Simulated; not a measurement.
# HF2Na, revPBE: a self-consistent calculation at fixed positions

Program: an electronic-structure code (development build), plane waves with its own PAW datasets. The cell is a crystal's, with a point defect. It was generated, and needn't be a real material.

## Input

Lengths are in Å, energies in eV and positions fractional. Keys for the starting density, mixing and convergence are left out.

```yaml
crystal:
  lattice:
    - [1.755629, 2.961526, -0.02818]
    - [-1.784492, 2.97819, -0.088572]
    - [0.089298, -2.068833, 4.805858]
  atoms:
    - { symbol: H, position: [0.465665, 0.520085, 0.475044] }
    - { symbol: F, position: [0.435928, 0.415195, 0.253391] }
    - { symbol: Na, position: [0.62373, 0.562012, 0.760284] }
    - { symbol: F, position: [0.994504, 0.021047, 0.002791] }
kpoints:
  mp_grid: { grid: [6, 6, 4], shift: [0.5, 0.5, 0.5] }
magnetization:
  spin_polarized: false
scf:
  occupations: { method: cold, width: 0.0763 }
  lower_state_search: "off"
hamiltonian:
  pseudopotentials: { kind: paw }
  xc: revpbe
basis:
  ecutwfc: 420
```

## Result

- Free energy: -3122.5444 eV per cell, -780.6361 eV per atom (its zero depends on the PAW datasets)
- Energy extrapolated to zero smearing: -3122.5444 eV per cell
- Valence electrons: 24
- k-points at the start of the run: 72
- Spin: not polarised

Electrons near each atom are the smooth valence density's integral over a sphere (radii in Å: H 0.66, F 0.96, Na 1.40). The spheres may overlap, only waves up to 11 Å⁻¹ are summed, and the values aren't ionic charges.

| Atom | Electrons |
|---|---|
| H 1 | 0.87 |
| F 2 | 6.69 |
| Na 3 | 8.55 |
| F 4 | 6.68 |

Long-wave Fourier components of the smooth valence density, as its integral over the cell times exp(-iG·r), in electrons:

| h k l | d, Å | Re | Im |
|---|---|---|---|
| 0 0 1 | 4.762 | 6.35 | 0.94 |
| 1 0 0 | 2.968 | -4.60 | 2.69 |
| 0 1 0 | 2.955 | -5.75 | -0.81 |
| 1 1 -1 | 2.928 | -5.25 | -0.35 |
| 0 1 -1 | 2.856 | 10.7 | 0.93 |
| 1 0 -1 | 2.779 | 12.2 | 0.41 |
| 1 1 0 | 2.705 | 11.2 | -2.21 |
| 0 0 2 | 2.381 | -5.56 | 1.17 |
| 1 1 -2 | 2.327 | -0.49 | 0.82 |
| 1 0 1 | 2.320 | -1.04 | 0.58 |
| 0 1 1 | 2.266 | 0.20 | -1.89 |
| 0 1 -2 | 2.138 | 12.8 | 0.59 |
| 1 0 -2 | 2.069 | 11.8 | -1.19 |
| 1 1 1 | 2.021 | 11.8 | -1.18 |

This state isn't known to be the ground state.
